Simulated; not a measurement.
# MgPbLi2, r2SCAN: a self-consistent calculation at fixed positions

Program: an electronic-structure code (development build), plane waves with its own PAW datasets. The cell is strained, with displaced atoms. It was generated, and needn't be a real material.

## Input

Lengths are in Å, energies in eV and positions fractional. Keys for the starting density, mixing and convergence are left out.

```yaml
crystal:
  lattice:
    - [-0.098778, 3.480275, 3.561226]
    - [3.143173, 0.177725, 3.284722]
    - [3.36129, 3.421888, -0.040392]
  atoms:
    - { symbol: Mg, position: [0.005629, 0.991483, 0.993501] }
    - { symbol: Pb, position: [0.503044, 0.507522, 0.503487] }
    - { symbol: Li, position: [0.251999, 0.249564, 0.257462] }
    - { symbol: Li, position: [0.743873, 0.755251, 0.756292] }
kpoints:
  mp_grid: { grid: [5, 5, 5], shift: [0.5, 0.0, 0.0] }
magnetization:
  spin_polarized: false
scf:
  occupations: { method: fermi_dirac }
  lower_state_search: "off"
hamiltonian:
  pseudopotentials: { kind: paw }
  xc: r2scan
basis:
  ecutwfc: 500
```

## Result

- Free energy: -14258.6034 eV per cell, -3564.6509 eV per atom (its zero depends on the PAW datasets)
- Energy extrapolated to zero smearing: -14258.5918 eV per cell
- Valence electrons: 30
- k-points at the start of the run: 63
- Spin: not polarised

Electrons near each atom are the smooth valence density's integral over a sphere (radii in Å: Mg 1.40, Pb 1.40, Li 1.40). The spheres may overlap, only waves up to 11 Å⁻¹ are summed, and the values aren't ionic charges.

| Atom | Electrons |
|---|---|
| Mg 1 | 8.80 |
| Pb 2 | 12.17 |
| Li 3 | 2.77 |
| Li 4 | 2.75 |

Long-wave Fourier components of the smooth valence density, as the integral over the cell of the density times exp(-iG·r), in electrons:

| h k l | d, Å | Re | Im |
|---|---|---|---|
| 1 0 0 | 4.045 | -1.94 | -0.10 |
| 0 0 1 | 3.963 | -1.77 | 0.54 |
| 1 1 1 | 3.895 | -1.60 | 1.30 |
| 0 1 0 | 3.630 | -1.26 | 0.83 |
| 1 1 0 | 3.425 | 12.0 | -0.42 |
| 1 0 1 | 3.354 | 11.8 | -0.18 |
| 0 1 1 | 3.289 | 11.6 | 0.36 |
| 1 0 -1 | 2.494 | 15.7 | -0.29 |
| 2 1 1 | 2.487 | 15.6 | -0.59 |
| 1 1 2 | 2.398 | 15.1 | -0.27 |
| 0 1 -1 | 2.315 | 14.7 | 0.03 |
| 1 -1 0 | 2.302 | 14.6 | -0.32 |
| 1 2 1 | 2.266 | 14.4 | -0.19 |
| 2 1 0 | 2.147 | 1.37 | 0.30 |

This state isn't known to be the ground state.
